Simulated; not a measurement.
# Na2S4Sb2, r2SCAN: a self-consistent calculation at fixed positions

Program: an electronic-structure code (development build), plane waves with its own PAW datasets. The cell is strained, with displaced atoms. It was generated, and needn't be a real material.

## Input

Lengths are in Å, energies in eV and positions fractional. Keys for the starting density, mixing and convergence are left out.

```yaml
crystal:
  lattice:
    - [5.927126, -0.044178, -0.007651]
    - [-0.051396, 5.871026, 0.048962]
    - [-2.753296, -2.679246, 5.771164]
  atoms:
    - { symbol: Na, position: [0.364885, 0.631811, 0.737466] }
    - { symbol: Na, position: [0.641506, 0.371703, 0.250918] }
    - { symbol: S, position: [0.316638, 0.123126, 0.73375] }
    - { symbol: S, position: [0.689656, 0.880592, 0.264176] }
    - { symbol: Sb, position: [0.09534, 0.892038, 0.242246] }
    - { symbol: Sb, position: [0.896352, 0.094121, 0.747521] }
    - { symbol: S, position: [0.127573, 0.30975, 0.234703] }
    - { symbol: S, position: [0.866746, 0.685195, 0.757469] }
kpoints:
  mp_grid: { grid: [4, 4, 3], shift: [0.5, 0.0, 0.0] }
magnetization:
  spin_polarized: false
scf:
  occupations: { method: gaussian, width: 0.2229 }
  lower_state_search: "off"
hamiltonian:
  pseudopotentials: { kind: paw }
  xc: r2scan
basis:
  ecutwfc: 500
```

## Result

- Free energy: -19605.1175 eV per cell, -2450.6397 eV per atom (its zero depends on the PAW datasets)
- Energy extrapolated to zero smearing: -19605.1175 eV per cell
- Valence electrons: 72
- k-points at the start of the run: 24
- Spin: not polarised

Electrons near each atom are the smooth valence density's integral over a sphere (radii in Å: Na 1.40, S 1.32, Sb 1.40). The spheres may overlap, only waves up to 11 Å⁻¹ are summed, and the values aren't ionic charges.

| Atom | Electrons |
|---|---|
| Na 1 | 8.21 |
| Na 2 | 8.21 |
| S 3 | 5.27 |
| S 4 | 5.31 |
| Sb 5 | 12.93 |
| Sb 6 | 12.93 |
| S 7 | 5.31 |
| S 8 | 5.33 |

Long-wave Fourier components of the smooth valence density, as the integral over the cell of the density times exp(-iG·r), in electrons:

| h k l | d, Å | Re | Im |
|---|---|---|---|
| 0 0 1 | 5.790 | -0.50 | 0.00 |
| 1 0 0 | 5.341 | 12.3 | 0.89 |
| 0 1 0 | 5.338 | 12.0 | 0.81 |
| 1 0 -1 | 5.208 | 1.91 | 0.74 |
| 0 1 -1 | 5.131 | -0.76 | -0.68 |
| 1 -1 0 | 4.205 | 11.1 | -0.11 |
| 1 1 -1 | 4.131 | 0.09 | 0.12 |
| 1 1 0 | 3.456 | 21.4 | 0.90 |
| 1 -1 -1 | 3.424 | 20.5 | -1.33 |
| 1 -1 1 | 3.381 | -20.3 | -0.50 |
| 0 1 1 | 3.299 | -0.24 | 0.38 |
| 1 0 1 | 3.281 | 1.79 | -0.71 |
| 1 1 -2 | 3.277 | -20.6 | 0.98 |
| 1 0 -2 | 3.189 | -5.02 | -0.36 |

This state isn't known to be the ground state.
